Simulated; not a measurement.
# Bi4MnS7F, PBE +U: a self-consistent calculation at fixed positions

Program: an electronic-structure code (development build), plane waves with its own PAW datasets. The cell is a crystal's, with a point defect. It was generated, and needn't be a real material.

## Input

Lengths are in Å, energies in eV and positions fractional. Keys for the starting density, mixing and convergence are left out.

```yaml
crystal:
  lattice:
    - [-0.002496, 4.118161, -0.001264]
    - [6.696688, -2.063141, 0.01202]
    - [3.1038, 0.001748, -11.83989]
  atoms:
    - { symbol: Bi, position: [0.133451, 0.240193, 0.068549], spin: 0.0 }
    - { symbol: Bi, position: [0.888306, 0.751607, 0.927289], spin: 0.0 }
    - { symbol: Bi, position: [0.309589, 0.635392, 0.342458], spin: 0.0 }
    - { symbol: Bi, position: [0.719741, 0.347986, 0.65536], spin: 0.0 }
    - { symbol: Mn, position: [0.986432, 0.002575, 0.5082], spin: 4.5 }
    - { symbol: S, position: [0.923037, 0.923486, 0.300491], spin: 0.0 }
    - { symbol: S, position: [0.024241, 0.039667, 0.692299], spin: 0.0 }
    - { symbol: S, position: [0.245413, 0.521094, 0.849286], spin: 0.0 }
    - { symbol: S, position: [0.730418, 0.487409, 0.137818], spin: 0.0 }
    - { symbol: S, position: [0.335627, 0.697383, 0.554874], spin: 0.0 }
    - { symbol: S, position: [0.630468, 0.298755, 0.4537], spin: 0.0 }
    - { symbol: S, position: [0.546237, 0.000898, 0.002766], spin: 0.0 }
    - { symbol: F, position: [0.549166, 0.04034, 0.216893], spin: 0.0 }
kpoints:
  mp_grid: { grid: [5, 3, 2], shift: [0.0, 0.5, 0.0] }
magnetization:
  spin_polarized: true
scf:
  occupations: { method: fermi_dirac }
  lower_state_search: "off"
hamiltonian:
  pseudopotentials: { kind: paw }
  xc: pbe
  hubbard:
    projectors: all-electron-ortho-atomic
    sites: [{ species: Mn, l: d, u: 5.52, j: 0.72 }]
total_charge: -1
basis:
  ecutwfc: 420
```

## Result

- Free energy: -60601.5109 eV per cell, -4661.6547 eV per atom (its zero depends on the PAW datasets)
- Energy extrapolated to zero smearing: -60601.4930 eV per cell
- Valence electrons: 125
- k-points at the start of the run: 16
- Spin: collinear
- Total spin moment of the cell: about 5.0 μB

Electrons near each atom are the smooth valence density's integral over a sphere (radii in Å: Bi 1.40, Mn 1.40, S 1.32, F 0.96). The spheres may overlap, only waves up to 11 Å⁻¹ are summed, and the values aren't ionic charges. The spin moments are the program's own, from other spheres that don't overlap.

| Atom | Electrons | Spin moment, μB |
|---|---|---|
| Bi 1 | 12.57 | 0.00 |
| Bi 2 | 12.62 | 0.00 |
| Bi 3 | 12.64 | 0.01 |
| Bi 4 | 12.63 | 0.02 |
| Mn 5 | 13.80 | 4.31 |
| S 6 | 5.24 | -0.01 |
| S 7 | 5.33 | 0.00 |
| S 8 | 5.20 | 0.00 |
| S 9 | 5.21 | 0.01 |
| S 10 | 5.22 | 0.01 |
| S 11 | 5.29 | 0.02 |
| S 12 | 5.25 | 0.00 |
| F 13 | 6.67 | -0.01 |

Eigenvalues of the Hubbard occupation matrices (spin up; spin down):

- Mn 5 3d: 0.98 0.99 1.00 1.00 1.00; 0.01 0.03 0.03 0.06 0.12

Long-wave Fourier components of the smooth valence density, as its integral over the cell times exp(-iG·r), in electrons:

| h k l | d, Å | Re | Im |
|---|---|---|---|
| 0 0 1 | 11.845 | -5.04 | -5.43 |
| 0 1 0 | 6.479 | 6.54 | -1.34 |
| 0 1 1 | 6.404 | -0.36 | -4.86 |
| 0 0 2 | 5.923 | 16.0 | -4.86 |
| 0 1 -1 | 5.163 | -7.16 | 5.17 |
| 0 1 2 | 5.051 | -22.0 | -5.83 |
| 0 0 3 | 3.948 | 7.94 | 7.10 |
| 1 -1 0 | 3.926 | 7.43 | 2.77 |
| 1 0 0 | 3.923 | 13.0 | 4.14 |
| 0 1 -2 | 3.909 | 37.9 | 4.71 |
| 0 1 3 | 3.827 | -30.9 | 7.34 |
| 1 -1 -1 | 3.814 | -7.31 | -5.40 |
| 1 0 1 | 3.813 | -8.87 | 8.60 |
| 1 -1 1 | 3.645 | 14.1 | 1.60 |

This state isn't known to be the ground state.
